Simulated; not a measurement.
# Ag2InLa, PBE: a self-consistent calculation at fixed positions

Program: an electronic-structure code (development build), plane waves with its own PAW datasets. The cell matches entry 1509645 of the Crystallography Open Database, at 0.991 times its volume per atom.

## Input

Lengths are in Å, energies in eV and positions fractional. Keys for the starting density, mixing and convergence are left out.

```yaml
crystal:
  lattice:
    - [0.0, 3.567635, 3.567635]
    - [3.567635, 0.0, 3.567635]
    - [3.567635, 3.567635, 0.0]
  atoms:
    - { symbol: Ag, position: [0.25, 0.25, 0.25] }
    - { symbol: Ag, position: [0.75, 0.75, 0.75] }
    - { symbol: In, position: [0.0, 0.0, 0.0] }
    - { symbol: La, position: [0.5, 0.5, 0.5] }
kpoints:
  mp_grid: { grid: [5, 5, 5], shift: [0.0, 0.0, 0.0] }
magnetization:
  spin_polarized: false
scf:
  occupations: { method: fermi_dirac }
  lower_state_search: "off"
hamiltonian:
  pseudopotentials: { kind: paw }
  xc: pbe
basis:
  ecutwfc: 420
```

## Result

- Free energy: -27030.5078 eV per cell, -6757.6269 eV per atom (its zero depends on the PAW datasets)
- Energy extrapolated to zero smearing: -27030.4786 eV per cell
- Valence electrons: 62
- k-points at the start of the run: 10
- Spin: not polarised

Electrons near each atom are the smooth valence density's integral over a sphere (radii in Å: Ag 1.40, In 1.40, La 1.40). The spheres may overlap, only waves up to 11 Å⁻¹ are summed, and the values aren't ionic charges.

| Atom | Electrons |
|---|---|
| Ag 1 | 18.10 |
| Ag 2 | 18.10 |
| In 3 | 11.44 |
| La 4 | 8.26 |

Long-wave Fourier components of the smooth valence density, as its integral over the cell times exp(-iG·r), in electrons:

| h k l | d, Å | Re | Im |
|---|---|---|---|
| 0 1 0 | 4.120 | 3.36 | 0.00 |
| 1 0 0 | 4.120 | 3.36 | 0.00 |
| 1 1 1 | 4.120 | 3.36 | 0.00 |
| 0 0 1 | 4.120 | 3.36 | 0.00 |
| 1 1 0 | 3.568 | -14.4 | 0.00 |
| 0 1 1 | 3.568 | -14.4 | 0.00 |
| 1 0 1 | 3.568 | -14.4 | 0.00 |
| 1 -1 0 | 2.523 | 30.9 | 0.00 |
| 1 2 1 | 2.523 | 30.9 | 0.00 |
| 2 1 1 | 2.523 | 30.9 | 0.00 |
| 0 1 -1 | 2.523 | 30.9 | 0.00 |
| 1 0 -1 | 2.523 | 30.9 | 0.00 |
| 1 1 2 | 2.523 | 30.9 | 0.00 |
| 0 2 1 | 2.151 | 3.38 | 0.00 |

This state isn't known to be the ground state.
